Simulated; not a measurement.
# Cu2IrSnSe4, PBE: a self-consistent calculation at fixed positions

Program: an electronic-structure code (development build), plane waves with its own PAW datasets. The cell is a known structure type with other elements put in, at an estimated volume. It was generated, and needn't be a real material.

## Input

Lengths are in Å, energies in eV and positions fractional. Keys for the starting density, mixing and convergence are left out.

```yaml
crystal:
  lattice:
    - [0.0, 5.691517, 0.0]
    - [5.691517, 0.0, 0.0]
    - [2.845759, 2.845759, -5.681672]
  atoms:
    - { symbol: Cu, position: [0.0, 0.0, 0.0] }
    - { symbol: Cu, position: [0.75, 0.25, 0.5] }
    - { symbol: Ir, position: [0.25, 0.75, 0.5] }
    - { symbol: Sn, position: [0.5, 0.5, 0.0] }
    - { symbol: Se, position: [0.37161, 0.88441, 0.74358] }
    - { symbol: Se, position: [0.11559, 0.11519, 0.25642] }
    - { symbol: Se, position: [0.88481, 0.37201, 0.74358] }
    - { symbol: Se, position: [0.62799, 0.62839, 0.25642] }
kpoints:
  mp_grid: { grid: [4, 4, 3], shift: [0.5, 0.5, 0.5] }
magnetization:
  spin_polarized: false
scf:
  occupations: { method: fermi_dirac }
  lower_state_search: "off"
hamiltonian:
  pseudopotentials: { kind: paw }
  xc: pbe
total_charge: 1
basis:
  ecutwfc: 420
```

## Result

- Free energy: -53096.2113 eV per cell, -6637.0264 eV per atom (its zero depends on the PAW datasets)
- Energy extrapolated to zero smearing: -53096.1244 eV per cell
- Valence electrons: 132
- k-points at the start of the run: 24
- Spin: not polarised

Electrons near each atom are the smooth valence density's integral over a sphere (radii in Å: Cu 1.40, Ir 1.40, Sn 1.40, Se 1.40). The spheres may overlap, only waves up to 11 Å⁻¹ are summed, and the values aren't ionic charges.

| Atom | Electrons |
|---|---|
| Cu 1 | 18.49 |
| Cu 2 | 18.49 |
| Ir 3 | 15.88 |
| Sn 4 | 12.34 |
| Se 5 | 15.12 |
| Se 6 | 15.12 |
| Se 7 | 15.12 |
| Se 8 | 15.12 |

Long-wave Fourier components of the smooth valence density, as its integral over the cell times exp(-iG·r), in electrons:

| h k l | d, Å | Re | Im |
|---|---|---|---|
| 0 0 1 | 5.682 | -5.14 | 0.00 |
| 0 1 0 | 5.089 | 7.52 | -3.16 |
| 0 1 1 | 5.089 | 7.52 | 3.16 |
| 1 0 0 | 5.089 | 7.52 | 3.16 |
| 1 0 1 | 5.089 | 7.52 | -3.16 |
| 1 -1 0 | 4.024 | -2.41 | 0.00 |
| 1 1 1 | 4.024 | -2.41 | 0.00 |
| 1 1 0 | 3.284 | 49.6 | -45.7 |
| 1 1 2 | 3.284 | 49.6 | 45.7 |
| 1 -1 1 | 3.284 | 49.6 | -45.7 |
| 1 -1 -1 | 3.284 | 49.6 | 45.7 |
| 0 1 2 | 3.153 | 5.13 | -4.54 |
| 1 0 2 | 3.153 | 5.13 | 4.54 |
| 0 1 -1 | 3.153 | 5.13 | 4.54 |

This state isn't known to be the ground state.
